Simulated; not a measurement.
# RbLuO2, a composed functional: a self-consistent calculation at fixed positions

Program: an electronic-structure code (development build), plane waves with its own PAW datasets. The cell is strained, with displaced atoms. It was generated, and needn't be a real material.

## Input

Lengths are in Å, energies in eV and positions fractional. Keys for the starting density, mixing and convergence are left out.

```yaml
crystal:
  lattice:
    - [3.409421, -0.044437, 0.021855]
    - [-1.743194, 3.020021, -0.026903]
    - [0.066686, -2.033165, 6.453669]
  atoms:
    - { symbol: Rb, position: [0.014182, 0.976966, 0.982523] }
    - { symbol: Lu, position: [0.50975, 0.053343, 0.483772] }
    - { symbol: O, position: [0.189625, 0.381041, 0.669129] }
    - { symbol: O, position: [0.832802, 0.589853, 0.320531] }
kpoints:
  mp_grid: { grid: [6, 6, 3], shift: [0.0, 0.0, 0.5] }
magnetization:
  spin_polarized: false
scf:
  occupations: { method: fermi_dirac }
  lower_state_search: "off"
hamiltonian:
  pseudopotentials: { kind: paw }
  xc: { exchange: { rpw86: 0.82, slater: 0.18 }, correlation: pbe }
basis:
  ecutwfc: 420
```

## Result

- Free energy: -19147.0760 eV per cell, -4786.7690 eV per atom (its zero depends on the PAW datasets)
- Energy extrapolated to zero smearing: -19147.0760 eV per cell
- Valence electrons: 46
- k-points at the start of the run: 56
- Spin: not polarised

Electrons near each atom are the smooth valence density's integral over a sphere (radii in Å: Rb 1.40, Lu 1.40, O 0.95). The spheres may overlap, only waves up to 11 Å⁻¹ are summed, and the values aren't ionic charges.

| Atom | Electrons |
|---|---|
| Rb 1 | 7.52 |
| Lu 2 | 23.20 |
| O 3 | 5.69 |
| O 4 | 5.70 |

Long-wave Fourier components of the smooth valence density, as its integral over the cell times exp(-iG·r), in electrons:

| h k l | d, Å | Re | Im |
|---|---|---|---|
| 0 0 1 | 6.442 | -20.5 | -1.65 |
| 0 0 2 | 3.221 | 16.3 | 4.24 |
| 0 1 -1 | 2.966 | -13.0 | 7.29 |
| 1 -1 0 | 2.954 | -10.6 | -5.85 |
| 1 0 0 | 2.900 | -8.93 | 0.41 |
| 1 -1 1 | 2.875 | 11.0 | 6.78 |
| 0 1 0 | 2.854 | 12.6 | -5.59 |
| 1 0 -1 | 2.800 | 11.3 | -2.53 |
| 0 1 -2 | 2.559 | 24.5 | -8.02 |
| 1 -1 -1 | 2.528 | 24.4 | 0.33 |
| 1 0 1 | 2.512 | 23.3 | 0.49 |
| 1 -1 2 | 2.387 | -5.20 | -7.35 |
| 0 1 1 | 2.357 | -4.89 | 4.91 |
| 1 0 -2 | 2.329 | -7.91 | 2.52 |

This state isn't known to be the ground state.
